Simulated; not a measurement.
# Y2Nb2O8, a composed functional: a self-consistent calculation at fixed positions

Program: an electronic-structure code (development build), plane waves with its own PAW datasets. The cell is a known structure type with other elements put in, at an estimated volume. It was generated, and needn't be a real material.

## Input

Lengths are in Å, energies in eV and positions fractional. Keys for the starting density, mixing and convergence are left out.

```yaml
crystal:
  lattice:
    - [3.825136, 0.0, 0.0]
    - [1.912568, -7.127435, 0.0]
    - [0.0, 0.0, -5.490215]
  atoms:
    - { symbol: "Y", position: [0.16938, 0.66124, 0.8223] }
    - { symbol: "Y", position: [0.83062, 0.33876, 0.3223] }
    - { symbol: Nb, position: [0.41465, 0.1707, 0.7843] }
    - { symbol: Nb, position: [0.58535, 0.8293, 0.2843] }
    - { symbol: O, position: [0.30308, 0.39384, 0.5767] }
    - { symbol: O, position: [0.69692, 0.60616, 0.0767] }
    - { symbol: O, position: [0.3365, 0.327, 0.0482] }
    - { symbol: O, position: [0.6635, 0.673, 0.5482] }
    - { symbol: O, position: [0.46984, 0.06032, 0.4419] }
    - { symbol: O, position: [0.53016, 0.93968, 0.9419] }
    - { symbol: O, position: [0.91465, 0.1707, 0.75] }
    - { symbol: O, position: [0.08535, 0.8293, 0.25] }
kpoints:
  mp_grid: { grid: [5, 3, 4], shift: [0.0, 0.0, 0.5] }
magnetization:
  spin_polarized: false
scf:
  occupations: { method: methfessel_paxton, width: 0.1534 }
  lower_state_search: "off"
hamiltonian:
  pseudopotentials: { kind: paw }
  xc:
    exchange: { pbe: { weight: 1.0, kappa: 1.23, mu: 0.1172 } }
    correlation: lyp
basis:
  ecutwfc: 420
```

## Result

- Free energy: -21031.6170 eV per cell, -1752.6348 eV per atom (its zero depends on the PAW datasets)
- Energy extrapolated to zero smearing: -21031.6170 eV per cell
- Valence electrons: 96
- k-points at the start of the run: 16
- Spin: not polarised

Electrons near each atom are the smooth valence density's integral over a sphere (radii in Å: Y 1.40, Nb 1.40, O 0.95). The spheres may overlap, only waves up to 11 Å⁻¹ are summed, and the values aren't ionic charges.

| Atom | Electrons |
|---|---|
| Y 1 | 8.72 |
| Y 2 | 8.72 |
| Nb 3 | 12.75 |
| Nb 4 | 12.75 |
| O 5 | 5.78 |
| O 6 | 5.78 |
| O 7 | 5.79 |
| O 8 | 5.79 |
| O 9 | 5.82 |
| O 10 | 5.82 |
| O 11 | 5.84 |
| O 12 | 5.84 |

Long-wave Fourier components of the smooth valence density, as the integral over the cell of the density times exp(-iG·r), in electrons:

| h k l | d, Å | Re | Im |
|---|---|---|---|
| 0 1 0 | 7.127 | 2.66 | 0.00 |
| 0 1 1 | 4.349 | 12.7 | 2.57 |
| 0 1 -1 | 4.349 | -12.7 | 2.57 |
| 1 0 0 | 3.694 | -17.5 | 0.00 |
| 1 1 0 | 3.694 | -17.5 | 0.00 |
| 0 2 0 | 3.564 | -15.3 | 0.00 |
| 1 0 1 | 3.065 | 11.5 | -3.73 |
| 1 0 -1 | 3.065 | -11.5 | -3.73 |
| 1 1 1 | 3.065 | -11.5 | 3.73 |
| 1 1 -1 | 3.065 | 11.5 | 3.73 |
| 0 2 1 | 2.989 | 22.8 | -1.40 |
| 0 2 -1 | 2.989 | -22.8 | -1.40 |
| 1 2 0 | 2.980 | -1.09 | 0.00 |
| 1 -1 0 | 2.980 | -1.09 | 0.00 |

This state isn't known to be the ground state.
